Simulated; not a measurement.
# Pr2B2O6, PBEsol +U: a self-consistent calculation at fixed positions

Program: an electronic-structure code (development build), plane waves with its own PAW datasets. The cell is a known structure type with other elements put in, at an estimated volume. It was generated, and needn't be a real material.

## Input

Lengths are in Å, energies in eV and positions fractional. Keys for the starting density, mixing and convergence are left out.

```yaml
crystal:
  lattice:
    - [2.603629, 4.509616, 0.0]
    - [-2.603629, 4.509616, 0.0]
    - [0.0, -3.006411, 5.751157]
  atoms:
    - { symbol: Pr, position: [0.0, 0.0, 0.0], spin: 2.0 }
    - { symbol: Pr, position: [0.5, 0.5, 0.5], spin: -2.0 }
    - { symbol: B, position: [0.25, 0.25, 0.75], spin: 0.0 }
    - { symbol: B, position: [0.75, 0.75, 0.25], spin: 0.0 }
    - { symbol: O, position: [0.5301, 0.25, 0.75], spin: 0.0 }
    - { symbol: O, position: [0.9699, 0.5301, 0.75], spin: 0.0 }
    - { symbol: O, position: [0.25, 0.9699, 0.75], spin: 0.0 }
    - { symbol: O, position: [0.4699, 0.75, 0.25], spin: 0.0 }
    - { symbol: O, position: [0.0301, 0.4699, 0.25], spin: 0.0 }
    - { symbol: O, position: [0.75, 0.0301, 0.25], spin: 0.0 }
kpoints:
  mp_grid: { grid: [4, 4, 3], shift: [0.5, 0.5, 0.0] }
magnetization:
  spin_polarized: true
scf:
  occupations: { method: fermi_dirac, width: 0.063 }
hamiltonian:
  pseudopotentials: { kind: paw }
  xc: pbesol
  hubbard:
    projectors: all-electron-ortho-atomic
    sites: [{ species: Pr, l: f, u_eff: 7.05 }]
    double_counting: amf
basis:
  ecutwfc: 420
```

## Result

- Free energy: -17377.9124 eV per cell, -1737.7912 eV per atom (its zero depends on the PAW datasets)
- Energy extrapolated to zero smearing: -17377.9124 eV per cell
- Valence electrons: 68
- k-points at the start of the run: 24
- Spin: collinear, with every site's spin moment under 0.01 μB

Electrons near each atom are the smooth valence density's integral over a sphere (radii in Å: Pr 1.40, B 1.15, O 0.95). The spheres may overlap, only waves up to 11 Å⁻¹ are summed, and the values aren't ionic charges.

| Atom | Electrons |
|---|---|
| Pr 1 | 10.43 |
| Pr 2 | 10.43 |
| B 3 | 4.37 |
| B 4 | 4.37 |
| O 5 | 5.79 |
| O 6 | 5.79 |
| O 7 | 5.79 |
| O 8 | 5.79 |
| O 9 | 5.79 |
| O 10 | 5.79 |

Long-wave Fourier components of the smooth valence density, as the integral over the cell of the density times exp(-iG·r), in electrons:

| h k l | d, Å | Re | Im |
|---|---|---|---|
| 0 1 -1 | 3.997 | 5.69 | 0.00 |
| 1 0 -1 | 3.997 | 5.71 | 0.00 |
| 1 1 0 | 3.997 | 5.69 | 0.00 |
| 0 1 1 | 3.117 | 20.1 | 0.00 |
| 1 0 1 | 3.117 | 20.0 | 0.00 |
| 1 1 -2 | 3.117 | 20.1 | 0.00 |
| 0 0 2 | 2.876 | -18.0 | 0.00 |
| 1 2 -1 | 2.604 | 0.15 | 0.00 |
| 1 -1 0 | 2.604 | 0.12 | 0.00 |
| 2 1 -1 | 2.604 | 0.12 | 0.00 |
| 2 1 -2 | 2.372 | 17.4 | 0.00 |
| 1 2 -2 | 2.372 | -17.4 | 0.00 |
| 2 1 0 | 2.372 | -17.4 | 0.00 |
| 1 2 0 | 2.372 | 17.4 | 0.00 |

This state isn't known to be the ground state. An open f shell has many self-consistent states, and a run often ends in a higher one.
